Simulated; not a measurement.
# Ba2Ti2O6, PBE +U: a self-consistent calculation at fixed positions

Program: an electronic-structure code (development build), plane waves with its own PAW datasets. The cell matches entry 9014645 of the Crystallography Open Database, at 0.991 times its volume per atom.

## Input

Lengths are in Å, energies in eV and positions fractional. Keys for the starting density, mixing and convergence are left out.

```yaml
crystal:
  lattice:
    - [-3.97319603, -2.82814197, 2.8363665]
    - [0.0, 0.0, 5.672733]
    - [-3.97319603, 2.82814197, 2.8363665]
  atoms:
    - { symbol: Ba, position: [0.0, 0.0, 0.0], spin: 0.0 }
    - { symbol: Ba, position: [0.5, 0.5, 0.5], spin: 0.0 }
    - { symbol: Ti, position: [0.25, 0.2624, 0.25], spin: 1.0 }
    - { symbol: Ti, position: [0.75, 0.7624, 0.75], spin: 1.0 }
    - { symbol: O, position: [0.0, 0.4874, 0.0], spin: 0.0 }
    - { symbol: O, position: [0.5, 0.9874, 0.5], spin: 0.0 }
    - { symbol: O, position: [0.4933, 0.49854, 0.0067], spin: 0.0 }
    - { symbol: O, position: [0.9933, 0.99854, 0.5067], spin: 0.0 }
    - { symbol: O, position: [0.0067, 0.49854, 0.4933], spin: 0.0 }
    - { symbol: O, position: [0.5067, 0.99854, 0.9933], spin: 0.0 }
kpoints:
  mp_grid: { grid: [4, 4, 4], shift: [0.5, 0.0, 0.5] }
magnetization:
  spin_polarized: true
scf:
  occupations: { method: methfessel_paxton, width: 0.1037 }
  lower_state_search: "off"
hamiltonian:
  pseudopotentials: { kind: paw }
  xc: pbe
  hubbard: { projectors: atomic, sites: [{ species: Ti, l: d, u_eff: 1.87 }] }
basis:
  ecutwfc: 420
```

## Result

- Free energy: -20314.8273 eV per cell, -2031.4827 eV per atom (its zero depends on the PAW datasets)
- Energy extrapolated to zero smearing: -20314.8273 eV per cell
- Valence electrons: 80
- k-points at the start of the run: 17
- Spin: collinear, with every site's spin moment under 0.01 μB

Electrons near each atom are the smooth valence density's integral over a sphere (radii in Å: Ba 1.40, Ti 1.40, O 0.95). The spheres may overlap, only waves up to 11 Å⁻¹ are summed, and the values aren't ionic charges.

| Atom | Electrons |
|---|---|
| Ba 1 | 7.46 |
| Ba 2 | 7.46 |
| Ti 3 | 11.75 |
| Ti 4 | 11.75 |
| O 5 | 5.72 |
| O 6 | 5.72 |
| O 7 | 5.72 |
| O 8 | 5.72 |
| O 9 | 5.72 |
| O 10 | 5.72 |

Long-wave Fourier components of the smooth valence density, as its integral over the cell times exp(-iG·r), in electrons:

| h k l | d, Å | Re | Im |
|---|---|---|---|
| 0 1 1 | 4.005 | -16.9 | 1.42 |
| 1 1 0 | 4.005 | -16.9 | 1.42 |
| 1 0 1 | 3.973 | -17.0 | 0.00 |
| 1 2 1 | 2.836 | 10.8 | -1.13 |
| 1 0 -1 | 2.828 | 11.1 | 0.00 |
| 0 1 -1 | 2.821 | 11.0 | -2.51 |
| 1 1 2 | 2.821 | 11.0 | -2.51 |
| 1 -1 0 | 2.821 | 11.0 | 2.51 |
| 2 1 1 | 2.821 | 11.0 | -2.51 |
| 0 2 0 | 2.308 | 14.1 | 3.22 |
| 2 2 2 | 2.308 | 14.1 | 3.22 |
| 0 0 2 | 2.304 | 14.0 | 0.00 |
| 2 0 0 | 2.304 | 14.0 | 0.00 |
| 0 2 2 | 2.003 | 29.5 | -0.26 |

This state isn't known to be the ground state.
